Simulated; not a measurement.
# O8Ag6As2, a composed functional: a self-consistent calculation at fixed positions

Program: an electronic-structure code (development build), plane waves with its own PAW datasets. The cell matches entry 1510036 of the Crystallography Open Database, at 1.045 times its volume per atom.

## Input

Lengths are in Å, energies in eV and positions fractional. Keys for the starting density, mixing and convergence are left out.

```yaml
crystal:
  lattice:
    - [6.206528, 0.0, 0.0]
    - [0.0, 6.206528, 0.0]
    - [0.0, 0.0, 6.206528]
  atoms:
    - { symbol: O, position: [0.35, 0.35, 0.35] }
    - { symbol: O, position: [0.85, 0.15, 0.15] }
    - { symbol: O, position: [0.65, 0.65, 0.35] }
    - { symbol: O, position: [0.15, 0.85, 0.15] }
    - { symbol: O, position: [0.35, 0.65, 0.65] }
    - { symbol: O, position: [0.85, 0.85, 0.85] }
    - { symbol: O, position: [0.65, 0.35, 0.65] }
    - { symbol: O, position: [0.15, 0.15, 0.85] }
    - { symbol: Ag, position: [0.5, 0.25, 0.0] }
    - { symbol: Ag, position: [0.75, 0.0, 0.5] }
    - { symbol: Ag, position: [0.5, 0.75, 0.0] }
    - { symbol: Ag, position: [0.25, 0.0, 0.5] }
    - { symbol: Ag, position: [0.0, 0.5, 0.25] }
    - { symbol: Ag, position: [0.0, 0.5, 0.75] }
    - { symbol: As, position: [0.0, 0.0, 0.0] }
    - { symbol: As, position: [0.5, 0.5, 0.5] }
kpoints:
  mp_grid: { grid: [3, 3, 3], shift: [0.0, 0.0, 0.0] }
magnetization:
  spin_polarized: false
scf:
  occupations: { method: fermi_dirac }
  lower_state_search: "off"
hamiltonian:
  pseudopotentials: { kind: paw }
  xc:
    exchange: { pbe: { weight: 1.0, kappa: 1.155, mu: 0.1652 } }
    correlation: { pbe: { weight: 1.0, beta: 0.0334 } }
basis:
  ecutwfc: 420
```

## Result

- Free energy: -59599.3919 eV per cell, -3724.9620 eV per atom (its zero depends on the PAW datasets)
- Energy extrapolated to zero smearing: -59599.3753 eV per cell
- Valence electrons: 192
- k-points at the start of the run: 4
- Spin: not polarised

Electrons near each atom are the smooth valence density's integral over a sphere (radii in Å: O 0.95, Ag 1.40, As 1.40). The spheres may overlap, only waves up to 11 Å⁻¹ are summed, and the values aren't ionic charges.

| Atom | Electrons |
|---|---|
| O 1 | 5.82 |
| O 2 | 5.82 |
| O 3 | 5.82 |
| O 4 | 5.82 |
| O 5 | 5.82 |
| O 6 | 5.82 |
| O 7 | 5.82 |
| O 8 | 5.82 |
| Ag 9 | 17.84 |
| Ag 10 | 17.84 |
| Ag 11 | 17.84 |
| Ag 12 | 17.84 |
| Ag 13 | 17.84 |
| Ag 14 | 17.84 |
| As 15 | 18.12 |
| As 16 | 18.12 |

Long-wave Fourier components of the smooth valence density, as its integral over the cell times exp(-iG·r), in electrons:

| h k l | d, Å | Re | Im |
|---|---|---|---|
| 0 1 1 | 4.389 | 7.41 | 0.00 |
| 0 1 -1 | 4.389 | 7.41 | 0.00 |
| 1 0 1 | 4.389 | 7.41 | 0.00 |
| 1 0 -1 | 4.389 | 7.41 | 0.00 |
| 1 1 0 | 4.389 | 7.41 | 0.00 |
| 1 -1 0 | 4.389 | 7.41 | 0.00 |
| 0 0 2 | 3.103 | 34.7 | 0.00 |
| 0 2 0 | 3.103 | 34.7 | 0.00 |
| 2 0 0 | 3.103 | 34.7 | 0.00 |
| 0 1 2 | 2.776 | 47.8 | 0.00 |
| 0 1 -2 | 2.776 | 47.8 | 0.00 |
| 0 2 1 | 2.776 | -47.8 | 0.00 |
| 0 2 -1 | 2.776 | -47.8 | 0.00 |
| 1 0 2 | 2.776 | -47.8 | 0.00 |

This state isn't known to be the ground state.
